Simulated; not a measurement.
# Rb2Fe4S6, a composed functional: a self-consistent calculation at fixed positions

Program: an electronic-structure code (development build), plane waves with its own PAW datasets. The cell matches entry 9013452 of the Crystallography Open Database, at 1.019 times its volume per atom.

## Input

Lengths are in Å, energies in eV and positions fractional. Keys for the starting density, mixing and convergence are left out.

```yaml
crystal:
  lattice:
    - [4.63940816, 5.6571877, 0.0]
    - [4.63940816, -5.6571877, 0.0]
    - [0.0, 0.0, -5.47961594]
  atoms:
    - { symbol: Rb, position: [0.6687, 0.3313, 0.75] }
    - { symbol: Rb, position: [0.3313, 0.6687, 0.25] }
    - { symbol: Fe, position: [0.8523, 0.8523, 0.0] }
    - { symbol: Fe, position: [0.1477, 0.1477, 0.5] }
    - { symbol: Fe, position: [0.1477, 0.1477, 0.0] }
    - { symbol: Fe, position: [0.8523, 0.8523, 0.5] }
    - { symbol: S, position: [0.1151, 0.8849, 0.75] }
    - { symbol: S, position: [0.8849, 0.1151, 0.25] }
    - { symbol: S, position: [0.6158, 0.8354, 0.75] }
    - { symbol: S, position: [0.3842, 0.1646, 0.25] }
    - { symbol: S, position: [0.8354, 0.6158, 0.25] }
    - { symbol: S, position: [0.1646, 0.3842, 0.75] }
kpoints:
  mp_grid: { grid: [3, 3, 4], shift: [0.5, 0.5, 0.0] }
magnetization:
  spin_polarized: false
scf:
  occupations: { method: fermi_dirac }
  lower_state_search: "off"
hamiltonian:
  pseudopotentials: { kind: paw }
  xc:
    exchange: { pbe: { weight: 1.0, kappa: 0.685, mu: 0.1653 } }
    correlation: lyp
basis:
  ecutwfc: 420
```

## Result

- Free energy: -29664.9334 eV per cell, -2472.0778 eV per atom (its zero depends on the PAW datasets)
- Energy extrapolated to zero smearing: -29664.7716 eV per cell
- Valence electrons: 118
- k-points at the start of the run: 12
- Spin: not polarised

Electrons near each atom are the smooth valence density's integral over a sphere (radii in Å: Rb 1.40, Fe 1.40, S 1.32). The spheres may overlap, only waves up to 11 Å⁻¹ are summed, and the values aren't ionic charges.

| Atom | Electrons |
|---|---|
| Rb 1 | 7.43 |
| Rb 2 | 7.43 |
| Fe 3 | 15.99 |
| Fe 4 | 15.99 |
| Fe 5 | 15.99 |
| Fe 6 | 15.99 |
| S 7 | 5.39 |
| S 8 | 5.39 |
| S 9 | 5.36 |
| S 10 | 5.36 |
| S 11 | 5.36 |
| S 12 | 5.36 |

Long-wave Fourier components of the smooth valence density, as its integral over the cell times exp(-iG·r), in electrons:

| h k l | d, Å | Re | Im |
|---|---|---|---|
| 0 1 0 | 7.175 | 33.7 | 0.00 |
| 1 0 0 | 7.175 | 33.7 | 0.00 |
| 1 -1 0 | 5.657 | 55.0 | 0.00 |
| 1 1 0 | 4.639 | -11.0 | 0.00 |
| 0 1 1 | 4.355 | 3.40 | 0.00 |
| 0 1 -1 | 4.355 | -3.40 | 0.00 |
| 1 0 1 | 4.355 | -3.40 | 0.00 |
| 1 0 -1 | 4.355 | 3.40 | 0.00 |
| 1 -1 1 | 3.936 | 1.99 | 0.00 |
| 1 -1 -1 | 3.936 | -1.99 | 0.00 |
| 0 2 0 | 3.587 | -21.0 | 0.00 |
| 2 0 0 | 3.587 | -21.0 | 0.00 |
| 1 -2 0 | 3.494 | 36.6 | 0.00 |
| 2 -1 0 | 3.494 | 36.6 | 0.00 |

This state isn't known to be the ground state.
